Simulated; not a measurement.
# F6FeSn, r2SCAN with spin-orbit coupling: a self-consistent calculation at fixed positions

Program: an electronic-structure code (development build), plane waves with its own PAW datasets. The cell matches entry 1537432 of the Crystallography Open Database, at 1.017 times its volume per atom.

## Input

Lengths are in Å, energies in eV and positions fractional. Keys for the starting density, mixing and convergence are left out.

```yaml
crystal:
  lattice:
    - [5.299871, 0.0, 0.0]
    - [-2.649935, 4.589829, 0.0]
    - [-2.649935, 1.529943, 4.71424]
  atoms:
    - { symbol: F, position: [0.421, 0.981, 0.249] }
    - { symbol: F, position: [0.019, 0.191, 0.249] }
    - { symbol: F, position: [0.809, 0.579, 0.249] }
    - { symbol: F, position: [0.579, 0.019, 0.751] }
    - { symbol: F, position: [0.981, 0.809, 0.751] }
    - { symbol: F, position: [0.191, 0.421, 0.751] }
    - { symbol: Fe, position: [0.5, 0.5, 0.5], spin: 4, spin_axis: [-0.53163, 0.755, -0.38386] }
    - { symbol: Sn, position: [0.0, 0.0, 0.0] }
kpoints:
  mp_grid: { grid: [4, 4, 4], shift: [0.0, 0.0, 0.5] }
magnetization:
  noncollinear: true
  spin_orbit: true
scf:
  occupations: { method: fermi_dirac, width: 0.0102 }
hamiltonian:
  pseudopotentials: { kind: paw_fr }
  xc: r2scan
basis:
  ecutwfc: 500
```

## Result

- Free energy: -15372.4718 eV per cell, -1921.5590 eV per atom (its zero depends on the PAW datasets)
- Energy extrapolated to zero smearing: -15372.4718 eV per cell
- Valence electrons: 72
- k-points at the start of the run: 32
- Spin: spinor wavefunctions
- Total spin moment of the cell: about (-2.1, 3.0, -1.5) μB

Electrons near each atom are the smooth valence density's integral over a sphere (radii in Å: F 0.96, Fe 1.40, Sn 1.40). The spheres may overlap, only waves up to 11 Å⁻¹ are summed, and the values aren't ionic charges. The spin moments are the program's own, under a smooth weight round each atom that overlaps its neighbours', so an atom can show some of a neighbour's spin and they needn't add up to the total.

| Atom | Electrons | Spin moment (x, y, z), μB |
|---|---|---|
| F 1 | 6.71 | -0.02, 0.03, -0.02 |
| F 2 | 6.71 | -0.02, 0.03, -0.01 |
| F 3 | 6.71 | -0.02, 0.03, -0.02 |
| F 4 | 6.71 | -0.02, 0.03, -0.02 |
| F 5 | 6.71 | -0.02, 0.03, -0.01 |
| F 6 | 6.71 | -0.02, 0.03, -0.02 |
| Fe 7 | 14.37 | -1.91, 2.71, -1.38 |
| Sn 8 | 12.55 | 0.00, 0.00, 0.00 |

Long-wave Fourier components of the smooth valence density, as its integral over the cell times exp(-iG·r), in electrons:

| h k l | d, Å | Re | Im |
|---|---|---|---|
| 0 0 1 | 4.714 | -2.54 | 0.00 |
| 0 1 0 | 4.366 | 3.13 | 0.00 |
| 1 0 0 | 4.366 | 3.15 | 0.00 |
| 1 -1 -1 | 4.366 | 3.10 | 0.00 |
| 0 1 1 | 3.850 | 17.7 | 0.00 |
| 1 0 -1 | 3.850 | 17.7 | 0.00 |
| 1 -1 0 | 3.850 | 17.8 | 0.00 |
| 0 1 -1 | 2.801 | 21.9 | 0.00 |
| 1 0 1 | 2.801 | 21.9 | 0.00 |
| 1 -1 -2 | 2.801 | 21.9 | 0.00 |
| 1 1 0 | 2.650 | 4.13 | 0.00 |
| 1 -2 -1 | 2.650 | 4.23 | 0.00 |
| 2 -1 -1 | 2.650 | 4.23 | 0.00 |
| 0 1 2 | 2.408 | -7.81 | 0.00 |

This state isn't known to be the ground state.
